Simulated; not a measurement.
# Pt6Lu2, RPBE with spin-orbit coupling: a self-consistent calculation at fixed positions

Program: an electronic-structure code (development build), plane waves with its own PAW datasets. The cell is strained, with displaced atoms. It was generated, and needn't be a real material.

## Input

Lengths are in Å, energies in eV and positions fractional. Keys for the starting density, mixing and convergence are left out.

```yaml
crystal:
  lattice:
    - [3.851085, -0.059418, -3.788281]
    - [0.016363, 4.0997, 0.075781]
    - [4.035954, 0.092144, 3.97315]
  atoms:
    - { symbol: Pt, position: [0.286407, 0.494711, 0.772997] }
    - { symbol: Pt, position: [0.76752, 0.53017, 0.25393] }
    - { symbol: Pt, position: [0.982017, 0.022424, 0.513056] }
    - { symbol: Pt, position: [0.518854, 0.978088, 0.989527] }
    - { symbol: Pt, position: [0.258428, 0.501078, 0.273445] }
    - { symbol: Pt, position: [0.761228, 0.479826, 0.75595] }
    - { symbol: Lu, position: [0.972339, 0.02897, 0.00687] }
    - { symbol: Lu, position: [0.510899, 0.987528, 0.49962] }
kpoints:
  mp_grid: { grid: [4, 5, 3], shift: [0.0, 0.0, 0.0] }
magnetization:
  noncollinear: true
  spin_orbit: true
scf:
  occupations: { method: fermi_dirac, width: 0.1346 }
hamiltonian:
  pseudopotentials: { kind: paw_fr }
  xc: rpbe
basis:
  ecutwfc: 420
```

## Result

- Free energy: -104957.2481 eV per cell, -13119.6560 eV per atom (its zero depends on the PAW datasets)
- Energy extrapolated to zero smearing: -104957.1221 eV per cell
- Valence electrons: 158
- k-points at the start of the run: 31
- Spin: spinor wavefunctions, with every site's spin moment under 0.01 μB

Electrons near each atom are the smooth valence density's integral over a sphere (radii in Å: Pt 1.40, Lu 1.40). The spheres may overlap, only waves up to 11 Å⁻¹ are summed, and the values aren't ionic charges.

| Atom | Electrons |
|---|---|
| Pt 1 | 17.18 |
| Pt 2 | 17.26 |
| Pt 3 | 17.22 |
| Pt 4 | 17.29 |
| Pt 5 | 17.13 |
| Pt 6 | 17.31 |
| Lu 7 | 23.48 |
| Lu 8 | 23.40 |

Long-wave Fourier components of the smooth valence density, as its integral over the cell times exp(-iG·r), in electrons:

| h k l | d, Å | Re | Im |
|---|---|---|---|
| 0 0 1 | 5.660 | 0.14 | 1.27 |
| 1 0 0 | 5.400 | -1.78 | 9.09 |
| 0 1 0 | 4.097 | 12.6 | -1.63 |
| 1 0 1 | 3.940 | 12.0 | -0.96 |
| 1 0 -1 | 3.875 | 12.9 | 5.74 |
| 0 1 1 | 3.371 | 3.80 | -0.82 |
| 1 -1 0 | 3.299 | 1.28 | 14.9 |
| 0 1 -1 | 3.269 | -4.42 | -2.45 |
| 1 1 0 | 3.231 | 0.18 | -0.49 |
| 1 -1 -1 | 2.870 | 12.4 | 4.39 |
| 1 1 1 | 2.850 | 13.7 | 4.42 |
| 1 -1 1 | 2.830 | 12.4 | 2.01 |
| 0 0 2 | 2.830 | 13.4 | 5.48 |
| 1 1 -1 | 2.764 | 12.4 | -4.43 |

This state isn't known to be the ground state.
